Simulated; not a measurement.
# InBr6K2, a composed functional: a self-consistent calculation at fixed positions

Program: an electronic-structure code (development build), plane waves with its own PAW datasets. The cell is a known structure type with other elements put in, then strained and with its atoms displaced. It was generated, and needn't be a real material.

## Input

Lengths are in Å, energies in eV and positions fractional. Keys for the starting density, mixing and convergence are left out.

```yaml
crystal:
  lattice:
    - [0.174867, 5.429694, 5.191716]
    - [5.164435, 0.156234, 5.210349]
    - [5.299394, 5.583286, 0.021274]
  atoms:
    - { symbol: In, position: [0.984949, 0.983713, 0.00474] }
    - { symbol: Br, position: [0.747827, 0.227719, 0.243928] }
    - { symbol: Br, position: [0.272847, 0.759961, 0.254083] }
    - { symbol: Br, position: [0.267949, 0.708128, 0.736091] }
    - { symbol: Br, position: [0.732313, 0.248617, 0.770007] }
    - { symbol: Br, position: [0.248526, 0.257343, 0.764302] }
    - { symbol: Br, position: [0.769508, 0.764541, 0.241899] }
    - { symbol: K, position: [0.241503, 0.26461, 0.222694] }
    - { symbol: K, position: [0.790387, 0.763692, 0.709398] }
kpoints:
  mp_grid: { grid: [3, 3, 3], shift: [0.5, 0.0, 0.5] }
magnetization:
  spin_polarized: false
scf:
  occupations: { method: fermi_dirac }
  lower_state_search: "off"
hamiltonian:
  pseudopotentials: { kind: paw }
  xc: { exchange: r2scan, correlation: pbe }
basis:
  ecutwfc: 500
```

## Result

- Free energy: -25461.8841 eV per cell, -2829.0982 eV per atom (its zero depends on the PAW datasets)
- Energy extrapolated to zero smearing: -25461.7659 eV per cell
- Valence electrons: 73
- k-points at the start of the run: 14
- Spin: not polarised

Electrons near each atom are the smooth valence density's integral over a sphere (radii in Å: In 1.40, Br 1.40, K 1.40). The spheres may overlap, only waves up to 11 Å⁻¹ are summed, and the values aren't ionic charges.

| Atom | Electrons |
|---|---|
| In 1 | 11.53 |
| Br 2 | 6.15 |
| Br 3 | 6.05 |
| Br 4 | 6.04 |
| Br 5 | 6.12 |
| Br 6 | 6.03 |
| Br 7 | 6.30 |
| K 8 | 7.79 |
| K 9 | 7.79 |

Long-wave Fourier components of the smooth valence density, as its integral over the cell times exp(-iG·r), in electrons:

| h k l | d, Å | Re | Im |
|---|---|---|---|
| 1 1 1 | 6.195 | 7.86 | 1.82 |
| 0 0 1 | 6.160 | 11.5 | -0.56 |
| 0 1 0 | 5.958 | 10.8 | 0.92 |
| 1 0 0 | 5.929 | 11.7 | 0.83 |
| 1 0 1 | 5.421 | 7.16 | -0.60 |
| 1 1 0 | 5.190 | 6.98 | 7.12 |
| 0 1 1 | 5.138 | 7.24 | -5.73 |
| 1 1 2 | 3.843 | 12.5 | 2.12 |
| 2 1 1 | 3.749 | 12.2 | 5.40 |
| 0 1 -1 | 3.749 | 11.9 | -1.30 |
| 1 2 1 | 3.666 | 12.8 | -1.06 |
| 1 0 -1 | 3.637 | 11.7 | -0.86 |
| 1 -1 0 | 3.625 | 12.5 | 1.70 |
| 2 1 2 | 3.297 | 11.7 | 1.95 |

This state isn't known to be the ground state.
